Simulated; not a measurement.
# SeRb2Cl6, PBE: a self-consistent calculation at fixed positions

Program: an electronic-structure code (development build), plane waves with its own PAW datasets. The cell is a known structure type with other elements put in, at an estimated volume. It was generated, and needn't be a real material.

## Input

Lengths are in Å, energies in eV and positions fractional. Keys for the starting density, mixing and convergence are left out.

```yaml
crystal:
  lattice:
    - [0.0, 5.211698, 5.211698]
    - [5.211698, 0.0, 5.211698]
    - [5.211698, 5.211698, 0.0]
  atoms:
    - { symbol: Se, position: [0.0, 0.0, 0.0] }
    - { symbol: Rb, position: [0.25, 0.25, 0.25] }
    - { symbol: Rb, position: [0.75, 0.75, 0.75] }
    - { symbol: Cl, position: [0.76, 0.24, 0.24] }
    - { symbol: Cl, position: [0.24, 0.76, 0.24] }
    - { symbol: Cl, position: [0.24, 0.76, 0.76] }
    - { symbol: Cl, position: [0.76, 0.24, 0.76] }
    - { symbol: Cl, position: [0.24, 0.24, 0.76] }
    - { symbol: Cl, position: [0.76, 0.76, 0.24] }
kpoints:
  mp_grid: { grid: [3, 3, 3], shift: [0.0, 0.0, 0.0] }
magnetization:
  spin_polarized: false
scf:
  occupations: { method: fermi_dirac }
  lower_state_search: "off"
hamiltonian:
  pseudopotentials: { kind: paw }
  xc: pbe
basis:
  ecutwfc: 420
```

## Result

- Free energy: -18490.9210 eV per cell, -2054.5468 eV per atom (its zero depends on the PAW datasets)
- Energy extrapolated to zero smearing: -18490.9210 eV per cell
- Valence electrons: 76
- k-points at the start of the run: 4
- Spin: not polarised

Electrons near each atom are the smooth valence density's integral over a sphere (radii in Å: Se 1.40, Rb 1.40, Cl 1.28). The spheres may overlap, only waves up to 11 Å⁻¹ are summed, and the values aren't ionic charges.

| Atom | Electrons |
|---|---|
| Se 1 | 14.60 |
| Rb 2 | 7.41 |
| Rb 3 | 7.41 |
| Cl 4 | 6.13 |
| Cl 5 | 6.13 |
| Cl 6 | 6.13 |
| Cl 7 | 6.13 |
| Cl 8 | 6.13 |
| Cl 9 | 6.13 |

Long-wave Fourier components of the smooth valence density, as its integral over the cell times exp(-iG·r), in electrons:

| h k l | d, Å | Re | Im |
|---|---|---|---|
| 0 0 1 | 6.018 | 16.3 | 0.00 |
| 0 1 0 | 6.018 | 16.3 | 0.00 |
| 1 0 0 | 6.018 | 16.3 | 0.00 |
| 1 1 1 | 6.018 | 16.3 | 0.00 |
| 0 1 1 | 5.212 | 11.6 | 0.00 |
| 1 0 1 | 5.212 | 11.6 | 0.00 |
| 1 1 0 | 5.212 | 11.6 | 0.00 |
| 0 1 -1 | 3.685 | 13.4 | 0.00 |
| 1 0 -1 | 3.685 | 13.4 | 0.00 |
| 1 1 2 | 3.685 | 13.4 | 0.00 |
| 1 2 1 | 3.685 | 13.4 | 0.00 |
| 1 -1 0 | 3.685 | 13.4 | 0.00 |
| 2 1 1 | 3.685 | 13.4 | 0.00 |
| 0 1 2 | 3.143 | 10.4 | 0.00 |

This state isn't known to be the ground state.
